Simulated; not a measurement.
# Bi4Ce2Au2, PBE: a self-consistent calculation at fixed positions

Program: an electronic-structure code (development build), plane waves with its own PAW datasets. The cell is a crystal's, with a point defect. It was generated, and needn't be a real material.

## Input

Lengths are in Å, energies in eV and positions fractional. Keys for the starting density, mixing and convergence are left out.

```yaml
crystal:
  lattice:
    - [4.565494, -0.042496, 0.202742]
    - [-0.042496, 4.533723, 0.035855]
    - [0.435332, 0.076989, 9.800314]
  atoms:
    - { symbol: Bi, position: [0.235691, 0.247147, 0.792506] }
    - { symbol: Bi, position: [0.748036, 0.761738, 0.161416] }
    - { symbol: Ce, position: [0.735261, 0.745868, 0.779517] }
    - { symbol: Bi, position: [0.226477, 0.25423, 0.249303] }
    - { symbol: Bi, position: [0.727767, 0.266243, 0.486233] }
    - { symbol: Ce, position: [0.263441, 0.762379, 0.490215] }
    - { symbol: Au, position: [0.763827, 0.245034, 0.990586] }
    - { symbol: Au, position: [0.252547, 0.71854, 0.997218] }
kpoints:
  mp_grid: { grid: [4, 4, 2], shift: [0.0, 0.5, 0.0] }
magnetization:
  spin_polarized: false
scf:
  occupations: { method: fermi_dirac }
  lower_state_search: "off"
hamiltonian:
  pseudopotentials: { kind: paw }
  xc: pbe
basis:
  ecutwfc: 420
```

## Result

- Free energy: -89037.8735 eV per cell, -11129.7342 eV per atom (its zero depends on the PAW datasets)
- Energy extrapolated to zero smearing: -89037.6367 eV per cell
- Valence electrons: 122
- k-points at the start of the run: 16
- Spin: not polarised

Electrons near each atom are the smooth valence density's integral over a sphere (radii in Å: Bi 1.40, Ce 1.40, Au 1.40). The spheres may overlap, only waves up to 11 Å⁻¹ are summed, and the values aren't ionic charges.

| Atom | Electrons |
|---|---|
| Bi 1 | 12.99 |
| Bi 2 | 12.95 |
| Ce 3 | 9.43 |
| Bi 4 | 12.87 |
| Bi 5 | 13.01 |
| Ce 6 | 9.41 |
| Au 7 | 17.97 |
| Au 8 | 17.96 |

Long-wave Fourier components of the smooth valence density, as the integral over the cell of the density times exp(-iG·r), in electrons:

| h k l | d, Å | Re | Im |
|---|---|---|---|
| 0 0 1 | 9.770 | 24.5 | -2.18 |
| 0 0 2 | 4.885 | 16.7 | 3.83 |
| 1 0 0 | 4.551 | 0.62 | -0.01 |
| 0 1 0 | 4.533 | -2.52 | -7.19 |
| 1 0 1 | 4.274 | 4.72 | -0.32 |
| 0 1 1 | 4.139 | 0.30 | 6.82 |
| 0 1 -1 | 4.085 | -3.22 | 7.48 |
| 1 0 -1 | 3.992 | 1.43 | 1.31 |
| 1 0 2 | 3.488 | 6.35 | 10.8 |
| 0 1 2 | 3.351 | 9.57 | 3.27 |
| 0 1 -2 | 3.295 | -14.6 | 4.57 |
| 0 0 3 | 3.257 | -6.21 | -2.97 |
| 1 -1 0 | 3.244 | -7.54 | 5.32 |
| 1 0 -2 | 3.192 | -10.2 | 10.2 |

This state isn't known to be the ground state. Spin polarisation was switched off, and a magnetic state may lie much lower.
